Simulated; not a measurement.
# Mn2, PBE: a self-consistent calculation at fixed positions

Program: an electronic-structure code (development build), plane waves with its own PAW datasets. The cell is a known structure type with other elements put in, at an estimated volume. It was generated, and needn't be a real material.

## Input

Lengths are in Å, energies in eV and positions fractional. Keys for the starting density, mixing and convergence are left out.

```yaml
crystal:
  lattice:
    - [2.70526786, 0.04734734, 0.03873908]
    - [-1.36960262, 2.38811844, 0.03542405]
    - [-0.06587044, 0.00442885, 4.43330298]
  atoms:
    - { symbol: Mn, position: [0.342267114, 0.664995457, 0.240175529], spin: 4.12, spin_axis: [0.0, 0.0, 1.0] }
    - { symbol: Mn, position: [0.653800246, 0.309437598, 0.766076495], spin: 4.12, spin_axis: [0.86603, 0.0, -0.5] }
kpoints:
  mp_grid: { grid: [7, 7, 4], shift: [0.0, 0.5, 0.5] }
magnetization:
  noncollinear: true
  spin_orbit: false
scf:
  occupations: { method: fermi_dirac, width: 0.1106 }
hamiltonian:
  pseudopotentials: { kind: paw }
  xc: pbe
basis:
  ecutwfc: 420
```

## Result

The moments were held by a constraint that the input above leaves out: spin_locking {"lock_directions": true}.

- Free energy: -7796.8111 eV per cell, -3898.4055 eV per atom (its zero depends on the PAW datasets)
- Energy extrapolated to zero smearing: -7796.7375 eV per cell
- Valence electrons: 30
- k-points at the start of the run: 98
- Spin: spinor wavefunctions
- Total spin moment of the cell: about (2.6, 0.0, 1.5) μB

Electrons near each atom are the smooth valence density's integral over a sphere (radii in Å: Mn 1.40). The spheres may overlap, only waves up to 11 Å⁻¹ are summed, and the values aren't ionic charges. The spin moments are the program's own, under a smooth weight round each atom that overlaps its neighbours', so an atom can show some of a neighbour's spin and they needn't add up to the total.

| Atom | Electrons | Spin moment (x, y, z), μB |
|---|---|---|
| Mn 1 | 14.40 | 0.02, 0.00, 2.76 |
| Mn 2 | 14.40 | 2.40, 0.00, -1.36 |

Long-wave Fourier components of the smooth valence density, as its integral over the cell times exp(-iG·r), in electrons:

| h k l | d, Å | Re | Im |
|---|---|---|---|
| 0 0 1 | 4.433 | 2.04 | -0.04 |
| 0 1 0 | 2.412 | -7.75 | -0.62 |
| 1 0 0 | 2.371 | -9.76 | -0.12 |
| 1 -1 0 | 2.349 | -8.68 | 0.59 |
| 0 0 2 | 2.216 | -16.2 | 0.64 |
| 0 1 1 | 2.140 | 13.7 | 0.83 |
| 1 0 1 | 2.100 | -13.7 | 0.10 |
| 0 1 -1 | 2.098 | -14.5 | -1.45 |
| 1 -1 -1 | 2.086 | -14.0 | 0.68 |
| 1 0 -1 | 2.081 | 12.1 | 0.39 |
| 1 -1 1 | 2.065 | 12.6 | -1.11 |
| 0 1 2 | 1.652 | 6.96 | 0.29 |
| 1 0 2 | 1.628 | 4.94 | -0.13 |
| 1 -1 -2 | 1.622 | 4.20 | -0.12 |
